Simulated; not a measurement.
# H4Ti2Mn2, a composed functional: a self-consistent calculation at fixed positions

Program: an electronic-structure code (development build), plane waves with its own PAW datasets. The cell is a known structure type with other elements put in, at an estimated volume. It was generated, and needn't be a real material.

## Input

Lengths are in Å, energies in eV and positions fractional. Keys for the starting density, mixing and convergence are left out.

```yaml
crystal:
  lattice:
    - [4.761236, 0.0, 0.0]
    - [-0.583009, 4.7142, 0.0]
    - [0.0, 0.0, 2.867057]
  atoms:
    - { symbol: H, position: [0.0, 0.0, 0.0] }
    - { symbol: Ti, position: [0.274, 0.231, 0.5] }
    - { symbol: Ti, position: [0.726, 0.769, 0.5] }
    - { symbol: H, position: [0.5, 0.0, 0.0] }
    - { symbol: H, position: [0.0, 0.5, 0.5] }
    - { symbol: H, position: [0.5, 0.5, 0.0] }
    - { symbol: Mn, position: [0.2, 0.736, 0.0] }
    - { symbol: Mn, position: [0.8, 0.264, 0.0] }
kpoints:
  mp_grid: { grid: [4, 4, 6], shift: [0.5, 0.5, 0.0] }
magnetization:
  spin_polarized: false
scf:
  occupations: { method: fermi_dirac }
  lower_state_search: "off"
hamiltonian:
  pseudopotentials: { kind: paw }
  xc: { exchange: { slater: 0.67, rpw86: 0.33 }, correlation: pbe }
basis:
  ecutwfc: 420
```

## Result

- Free energy: -12681.5651 eV per cell, -1585.1956 eV per atom (its zero depends on the PAW datasets)
- Energy extrapolated to zero smearing: -12681.4725 eV per cell
- Valence electrons: 58
- k-points at the start of the run: 32
- Spin: not polarised

Electrons near each atom are the smooth valence density's integral over a sphere (radii in Å: H 0.66, Ti 1.40, Mn 1.40). The spheres may overlap, only waves up to 11 Å⁻¹ are summed, and the values aren't ionic charges.

| Atom | Electrons |
|---|---|
| H 1 | 0.74 |
| Ti 2 | 11.12 |
| Ti 3 | 11.12 |
| H 4 | 0.69 |
| H 5 | 0.67 |
| H 6 | 0.66 |
| Mn 7 | 14.95 |
| Mn 8 | 14.95 |

Long-wave Fourier components of the smooth valence density, as its integral over the cell times exp(-iG·r), in electrons:

| h k l | d, Å | Re | Im |
|---|---|---|---|
| 1 0 0 | 4.725 | 5.07 | 0.00 |
| 0 1 0 | 4.714 | 0.04 | 0.00 |
| 1 -1 0 | 3.563 | -6.47 | 0.00 |
| 1 1 0 | 3.150 | 4.67 | 0.00 |
| 0 0 1 | 2.867 | 7.38 | 0.00 |
| 1 0 1 | 2.451 | 6.38 | 0.00 |
| 1 0 -1 | 2.451 | 6.38 | 0.00 |
| 0 1 1 | 2.450 | -2.01 | 0.00 |
| 0 1 -1 | 2.450 | -2.01 | 0.00 |
| 2 0 0 | 2.363 | -23.3 | 0.00 |
| 0 2 0 | 2.357 | -26.4 | 0.00 |
| 1 -1 1 | 2.234 | -25.7 | 0.00 |
| 1 -1 -1 | 2.234 | -25.7 | 0.00 |
| 2 -1 0 | 2.224 | -12.9 | 0.00 |

This state isn't known to be the ground state.
